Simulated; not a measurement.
# N2H4, a composed functional: a self-consistent calculation at fixed positions

Program: an electronic-structure code (development build), plane waves with its own PAW datasets. The system is an isolated atom, molecule or cluster in a periodic box.

## Input

Lengths are in Å, energies in eV and positions fractional. Keys for the starting density, mixing and convergence are left out.

```yaml
crystal:
  lattice:
    - [9.436921, 0.0, 0.0]
    - [0.0, 9.736639, 0.0]
    - [0.0, 0.0, 9.131201]
  atoms:
    - { symbol: "N", position: [0.469437358, 0.405404894, 0.490785507] }
    - { symbol: "N", position: [0.525569445, 0.553931748, 0.452448499] }
    - { symbol: H, position: [0.430512243, 0.41455964, 0.585112653] }
    - { symbol: H, position: [0.401446575, 0.389089069, 0.414887347] }
    - { symbol: H, position: [0.598553425, 0.57845573, 0.527302114] }
    - { symbol: H, position: [0.443012884, 0.610910931, 0.446307194] }
kpoints:
  mp_grid: { grid: [1, 1, 1], shift: [0.0, 0.0, 0.0] }
magnetization:
  spin_polarized: false
scf:
  occupations: { method: fermi_dirac }
  lower_state_search: "off"
hamiltonian:
  pseudopotentials: { kind: paw }
  xc:
    exchange: { pbe: { weight: 1.0, kappa: 0.976, mu: 0.1022 } }
    correlation: pbe
basis:
  ecutwfc: 420
```

## Result

- Free energy: -813.4344 eV per cell, -135.5724 eV per atom (its zero depends on the PAW datasets)
- Energy extrapolated to zero smearing: -813.4344 eV per cell
- Valence electrons: 14
- k-points at the start of the run: 1
- Spin: not polarised

Electrons near each atom are the smooth valence density's integral over a sphere (radii in Å: N 1.02, H 0.66). The spheres may overlap, only waves up to 11 Å⁻¹ are summed, and the values aren't ionic charges.

| Atom | Electrons |
|---|---|
| N 1 | 5.42 |
| N 2 | 5.36 |
| H 3 | 1.12 |
| H 4 | 1.08 |
| H 5 | 0.99 |
| H 6 | 1.08 |

Long-wave Fourier components of the smooth valence density, as its integral over the cell times exp(-iG·r), in electrons:

| h k l | d, Å | Re | Im |
|---|---|---|---|
| 0 1 0 | 9.737 | -11.6 | -1.22 |
| 1 0 0 | 9.437 | -12.8 | -0.67 |
| 0 0 1 | 9.131 | -12.8 | -1.98 |
| 1 1 0 | 6.776 | 9.42 | 1.51 |
| 1 -1 0 | 6.776 | 11.9 | -0.69 |
| 0 1 1 | 6.660 | 11.0 | 2.87 |
| 0 1 -1 | 6.660 | 10.2 | -0.51 |
| 1 0 1 | 6.562 | 11.8 | 2.43 |
| 1 0 -1 | 6.562 | 11.7 | -1.22 |
| 1 1 1 | 5.442 | -9.12 | -2.92 |
| 1 1 -1 | 5.442 | -8.17 | 0.02 |
| 1 -1 1 | 5.442 | -10.5 | -0.96 |
| 1 -1 -1 | 5.442 | -11.2 | 2.36 |
| 0 2 0 | 4.868 | 6.04 | 1.34 |

This state isn't known to be the ground state.
